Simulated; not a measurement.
# C4O4, r2SCAN: a self-consistent calculation at fixed positions

Program: an electronic-structure code (development build), plane waves with its own PAW datasets. The cell is strained, with displaced atoms. It was generated, and needn't be a real material.

## Input

Lengths are in Å, energies in eV and positions fractional. Keys for the starting density, mixing and convergence are left out.

```yaml
crystal:
  lattice:
    - [5.53375898, -0.02448202, 0.00341745]
    - [-0.02448202, 5.59532185, 0.07666114]
    - [0.00341745, 0.07666114, 5.53571143]
  atoms:
    - { symbol: C, position: [0.95728795, 0.96171689, 0.95926488] }
    - { symbol: C, position: [0.54182708, 0.04161273, 0.45762006] }
    - { symbol: C, position: [0.45765689, 0.54349461, 0.04359411] }
    - { symbol: C, position: [0.04470225, 0.4618339, 0.54257394] }
    - { symbol: O, position: [0.06491904, 0.06911184, 0.06885704] }
    - { symbol: O, position: [0.4327166, 0.93342248, 0.56963628] }
    - { symbol: O, position: [0.5688025, 0.43013447, 0.93398926] }
    - { symbol: O, position: [0.9327321, 0.56847272, 0.43465354] }
kpoints:
  mp_grid: { grid: [3, 3, 3], shift: [0.0, 0.5, 0.5] }
magnetization:
  spin_polarized: false
scf:
  occupations: { method: fermi_dirac, width: 0.0935 }
  lower_state_search: "off"
hamiltonian:
  pseudopotentials: { kind: paw }
  xc: r2scan
basis:
  ecutwfc: 500
```

## Result

- Free energy: -3271.8722 eV per cell, -408.9840 eV per atom (its zero depends on the PAW datasets)
- Energy extrapolated to zero smearing: -3271.8722 eV per cell
- Valence electrons: 40
- k-points at the start of the run: 14
- Spin: not polarised

Electrons near each atom are the smooth valence density's integral over a sphere (radii in Å: C 1.06, O 0.95). The spheres may overlap, only waves up to 11 Å⁻¹ are summed, and the values aren't ionic charges.

| Atom | Electrons |
|---|---|
| C 1 | 5.23 |
| C 2 | 5.26 |
| C 3 | 5.00 |
| C 4 | 5.27 |
| O 5 | 6.19 |
| O 6 | 6.20 |
| O 7 | 6.11 |
| O 8 | 6.20 |

Long-wave Fourier components of the smooth valence density, as its integral over the cell times exp(-iG·r), in electrons:

| h k l | d, Å | Re | Im |
|---|---|---|---|
| 0 1 0 | 5.594 | 0.06 | -0.09 |
| 1 0 0 | 5.534 | 0.04 | 0.08 |
| 0 1 1 | 3.989 | 0.03 | -4.71 |
| 1 -1 0 | 3.951 | -0.11 | -4.38 |
| 1 1 0 | 3.917 | 0.00 | -4.31 |
| 1 0 1 | 3.916 | 0.03 | -4.31 |
| 1 0 -1 | 3.910 | -0.04 | 4.62 |
| 0 1 -1 | 3.881 | 0.11 | -4.68 |
| 1 -1 -1 | 3.244 | 21.9 | 1.32 |
| 1 1 1 | 3.228 | 22.1 | 0.59 |
| 1 -1 1 | 3.188 | 21.8 | -0.99 |
| 1 1 -1 | 3.167 | 21.8 | -0.88 |
| 0 2 0 | 2.797 | 17.6 | -0.22 |
| 0 0 2 | 2.767 | 17.5 | -0.30 |

This state isn't known to be the ground state.
